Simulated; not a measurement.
# C3O6H6, PBE: a self-consistent calculation at fixed positions

Program: an electronic-structure code (development build), plane waves with its own PAW datasets. The cell is a slab in vacuum. It was generated, and needn't be a real material.

## Input

Lengths are in Å, energies in eV and positions fractional. Keys for the starting density, mixing and convergence are left out.

```yaml
crystal:
  lattice:
    - [3.130322, 0.0, 0.0]
    - [-0.031679, 4.234394, 0.0]
    - [0.0, 0.0, 20.962548]
  atoms:
    - { symbol: C, position: [0.24842, 0.996798, 0.065074] }
    - { symbol: C, position: [0.758697, 0.001321, 0.193535] }
    - { symbol: C, position: [0.259528, 0.002574, 0.322162] }
    - { symbol: O, position: [0.747736, 0.236628, 0.107019] }
    - { symbol: O, position: [0.259919, 0.234521, 0.236748] }
    - { symbol: O, position: [0.760909, 0.233552, 0.364941] }
    - { symbol: O, position: [0.755272, 0.766228, 0.021069] }
    - { symbol: O, position: [0.255488, 0.771012, 0.150066] }
    - { symbol: O, position: [0.758597, 0.766419, 0.27935] }
    - { symbol: H, position: [0.754555, 0.437471, 0.107416] }
    - { symbol: H, position: [0.251949, 0.438612, 0.236564] }
    - { symbol: H, position: [0.762757, 0.441001, 0.364179] }
    - { symbol: H, position: [0.748969, 0.562783, 0.021583] }
    - { symbol: H, position: [0.258689, 0.570654, 0.150668] }
    - { symbol: H, position: [0.765787, 0.567283, 0.27824] }
kpoints:
  mp_grid: { grid: [6, 4, 1], shift: [0.5, 0.0, 0.0] }
magnetization:
  spin_polarized: false
scf:
  occupations: { method: fermi_dirac }
  lower_state_search: "off"
hamiltonian:
  pseudopotentials: { kind: paw }
  xc: pbe
basis:
  ecutwfc: 420
```

## Result

- Free energy: -4225.9358 eV per cell, -281.7291 eV per atom (its zero depends on the PAW datasets)
- Energy extrapolated to zero smearing: -4225.9348 eV per cell
- Valence electrons: 54
- k-points at the start of the run: 12
- Spin: not polarised

Electrons near each atom are the smooth valence density's integral over a sphere (radii in Å: C 1.06, O 0.95, H 0.66). The spheres may overlap, only waves up to 11 Å⁻¹ are summed, and the values aren't ionic charges.

| Atom | Electrons |
|---|---|
| C 1 | 2.88 |
| C 2 | 2.92 |
| C 3 | 2.88 |
| O 4 | 5.85 |
| O 5 | 5.81 |
| O 6 | 5.76 |
| O 7 | 5.77 |
| O 8 | 5.83 |
| O 9 | 5.86 |
| H 10 | 1.42 |
| H 11 | 1.37 |
| H 12 | 1.32 |
| H 13 | 1.37 |
| H 14 | 1.42 |
| H 15 | 1.45 |

Long-wave Fourier components of the smooth valence density, as its integral over the cell times exp(-iG·r), in electrons:

| h k l | d, Å | Re | Im |
|---|---|---|---|
| 0 0 1 | 20.962 | 14.4 | -38.6 |
| 0 0 2 | 10.481 | -10.5 | -8.98 |
| 0 0 3 | 6.987 | 5.76 | -3.06 |
| 0 0 4 | 5.241 | -1.25 | -8.92 |
| 0 1 0 | 4.234 | 7.93 | 0.03 |
| 0 0 5 | 4.192 | -1.39 | -0.28 |
| 0 1 1 | 4.151 | -0.30 | 0.77 |
| 0 1 -1 | 4.151 | 4.59 | 12.4 |
| 0 1 2 | 3.926 | 2.05 | 1.81 |
| 0 1 -2 | 3.926 | -5.44 | 4.73 |
| 0 1 3 | 3.621 | -2.47 | 1.30 |
| 0 1 -3 | 3.621 | 4.47 | 2.50 |
| 0 0 6 | 3.494 | 1.18 | -1.78 |
| 0 1 4 | 3.294 | 0.78 | 6.65 |

This state isn't known to be the ground state.
